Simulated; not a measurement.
# Fe4C4O12, PBE +U: a self-consistent calculation at fixed positions

Program: an electronic-structure code (development build), plane waves with its own PAW datasets. The cell matches entry 9014186 of the Crystallography Open Database, at 0.984 times its volume per atom.

## Input

Lengths are in Å, energies in eV and positions fractional. Keys for the starting density, mixing and convergence are left out.

```yaml
crystal:
  lattice:
    - [0.0, 2.57592514, 8.74751318]
    - [-2.23081313, -1.28796257, 8.74751318]
    - [2.23081313, -1.28796257, 8.74751318]
  atoms:
    - { symbol: Fe, position: [0.0, 0.0, 0.0] }
    - { symbol: Fe, position: [0.5, 0.5, 0.5] }
    - { symbol: Fe, position: [0.25, 0.25, 0.25] }
    - { symbol: Fe, position: [0.75, 0.75, 0.75] }
    - { symbol: C, position: [0.125, 0.125, 0.125] }
    - { symbol: C, position: [0.625, 0.625, 0.625] }
    - { symbol: C, position: [0.375, 0.375, 0.375] }
    - { symbol: C, position: [0.875, 0.875, 0.875] }
    - { symbol: O, position: [0.125, 0.8439, 0.4061] }
    - { symbol: O, position: [0.625, 0.3439, 0.9061] }
    - { symbol: O, position: [0.4061, 0.125, 0.8439] }
    - { symbol: O, position: [0.9061, 0.625, 0.3439] }
    - { symbol: O, position: [0.3439, 0.9061, 0.625] }
    - { symbol: O, position: [0.8439, 0.4061, 0.125] }
    - { symbol: O, position: [0.375, 0.6561, 0.0939] }
    - { symbol: O, position: [0.875, 0.1561, 0.5939] }
    - { symbol: O, position: [0.0939, 0.375, 0.6561] }
    - { symbol: O, position: [0.5939, 0.875, 0.1561] }
    - { symbol: O, position: [0.1561, 0.5939, 0.875] }
    - { symbol: O, position: [0.6561, 0.0939, 0.375] }
kpoints:
  mp_grid: { grid: [5, 5, 5], shift: [0.0, 0.0, 0.0] }
magnetization:
  spin_polarized: true
scf:
  occupations: { method: fermi_dirac }
hamiltonian:
  pseudopotentials: { kind: paw }
  xc: pbe
  hubbard:
    projectors: all-electron-ortho-atomic
    sites: [{ species: Fe, l: d, u: 7.79, j: 0.74 }]
basis:
  ecutwfc: 420
```

## Result

- Free energy: -25716.6315 eV per cell, -1285.8316 eV per atom (its zero depends on the PAW datasets)
- Energy extrapolated to zero smearing: -25716.6315 eV per cell
- Valence electrons: 152
- k-points at the start of the run: 63 (the crystal's symmetry wasn't imposed)
- Spin: collinear
- Total spin moment of the cell: about 0.0 μB

Electrons near each atom are the smooth valence density's integral over a sphere (radii in Å: Fe 1.40, C 1.06, O 0.95). The spheres may overlap, only waves up to 11 Å⁻¹ are summed, and the values aren't ionic charges. The spin moments are the program's own, from other spheres that don't overlap.

| Atom | Electrons | Spin moment, μB |
|---|---|---|
| Fe 1 | 16.55 | 0.01 |
| Fe 2 | 16.55 | 0.01 |
| Fe 3 | 16.55 | -0.01 |
| Fe 4 | 16.55 | -0.01 |
| C 5 | 6.40 | 0.00 |
| C 6 | 6.40 | 0.00 |
| C 7 | 6.40 | 0.00 |
| C 8 | 6.40 | 0.00 |
| O 9 | 6.14 | 0.00 |
| O 10 | 6.14 | 0.00 |
| O 11 | 6.14 | 0.01 |
| O 12 | 6.14 | 0.01 |
| O 13 | 6.14 | -0.01 |
| O 14 | 6.14 | -0.01 |
| O 15 | 6.14 | 0.00 |
| O 16 | 6.14 | 0.00 |
| O 17 | 6.14 | 0.01 |
| O 18 | 6.14 | 0.01 |
| O 19 | 6.14 | -0.01 |
| O 20 | 6.14 | -0.01 |

Long-wave Fourier components of the smooth valence density, as its integral over the cell times exp(-iG·r), in electrons:

| h k l | d, Å | Re | Im |
|---|---|---|---|
| 1 0 1 | 3.707 | 0.03 | 0.00 |
| 1 1 0 | 3.707 | -0.03 | 0.00 |
| 2 1 1 | 3.329 | 27.4 | 0.00 |
| 1 2 1 | 3.329 | 27.5 | 0.00 |
| 1 1 2 | 3.329 | 27.5 | 0.00 |
| 2 3 3 | 2.501 | 56.7 | 0.00 |
| 3 3 2 | 2.501 | 56.6 | 0.00 |
| 3 2 3 | 2.501 | 56.6 | 0.00 |
| 1 -1 0 | 2.231 | 24.2 | 0.00 |
| 1 0 -1 | 2.231 | 24.2 | 0.00 |
| 0 1 -1 | 2.231 | 24.3 | 0.00 |
| 4 4 4 | 2.187 | -9.75 | 0.00 |
| 1 3 2 | 1.987 | -28.5 | 0.00 |
| 3 2 1 | 1.987 | -28.5 | 0.00 |

This state isn't known to be the ground state.
